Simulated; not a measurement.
# TmMg2Bi2Si2, PBE: a self-consistent calculation at fixed positions

Program: an electronic-structure code (development build), plane waves with its own PAW datasets. The cell is a known structure type with other elements put in, then strained and with its atoms displaced. It was generated, and needn't be a real material.

## Input

Lengths are in Å, energies in eV and positions fractional. Keys for the starting density, mixing and convergence are left out.

```yaml
crystal:
  lattice:
    - [2.415685, 4.209253, -0.006469]
    - [-2.465783, 4.238176, -0.024317]
    - [-2.415227, 1.388647, 9.233064]
  atoms:
    - { symbol: Tm, position: [0.02059, 0.045716, 0.00457] }
    - { symbol: Mg, position: [0.909187, 0.278534, 0.60571] }
    - { symbol: Mg, position: [0.115692, 0.810578, 0.417392] }
    - { symbol: Bi, position: [0.447301, 0.128277, 0.292897] }
    - { symbol: Bi, position: [0.476793, 0.873254, 0.705517] }
    - { symbol: Si, position: [0.732731, 0.454811, 0.259083] }
    - { symbol: Si, position: [0.135791, 0.5993, 0.702517] }
kpoints:
  mp_grid: { grid: [4, 5, 2], shift: [0.0, 0.0, 0.0] }
magnetization:
  spin_polarized: false
scf:
  occupations: { method: fermi_dirac }
  lower_state_search: "off"
hamiltonian:
  pseudopotentials: { kind: paw }
  xc: pbe
basis:
  ecutwfc: 420
```

## Result

- Free energy: -42821.1799 eV per cell, -6117.3114 eV per atom (its zero depends on the PAW datasets)
- Energy extrapolated to zero smearing: -42820.9522 eV per cell
- Valence electrons: 81
- k-points at the start of the run: 22
- Spin: not polarised

Electrons near each atom are the smooth valence density's integral over a sphere (radii in Å: Tm 1.40, Mg 1.40, Bi 1.40, Si 1.40). The spheres may overlap, only waves up to 11 Å⁻¹ are summed, and the values aren't ionic charges.

| Atom | Electrons |
|---|---|
| Tm 1 | 20.71 |
| Mg 2 | 9.12 |
| Mg 3 | 8.99 |
| Bi 4 | 12.96 |
| Bi 5 | 13.03 |
| Si 6 | 3.14 |
| Si 7 | 3.26 |

Long-wave Fourier components of the smooth valence density, as its integral over the cell times exp(-iG·r), in electrons:

| h k l | d, Å | Re | Im |
|---|---|---|---|
| 0 0 1 | 9.247 | -2.71 | 0.34 |
| 0 0 2 | 4.623 | 1.84 | -3.31 |
| 0 1 1 | 4.193 | 4.84 | -8.30 |
| 1 1 0 | 4.180 | 12.1 | -14.9 |
| 1 0 0 | 4.159 | 11.9 | -7.84 |
| 0 1 0 | 4.073 | 29.7 | -5.05 |
| 1 1 1 | 4.032 | 26.8 | -4.25 |
| 1 0 -1 | 4.021 | 16.0 | -1.27 |
| 1 1 -1 | 3.619 | -2.81 | -3.78 |
| 0 1 2 | 3.607 | 3.14 | -0.04 |
| 1 0 1 | 3.600 | 7.84 | 1.94 |
| 0 1 -1 | 3.389 | 17.6 | -2.90 |
| 1 1 2 | 3.349 | 15.2 | -3.02 |
| 1 0 -2 | 3.347 | 26.8 | 1.84 |

This state isn't known to be the ground state.
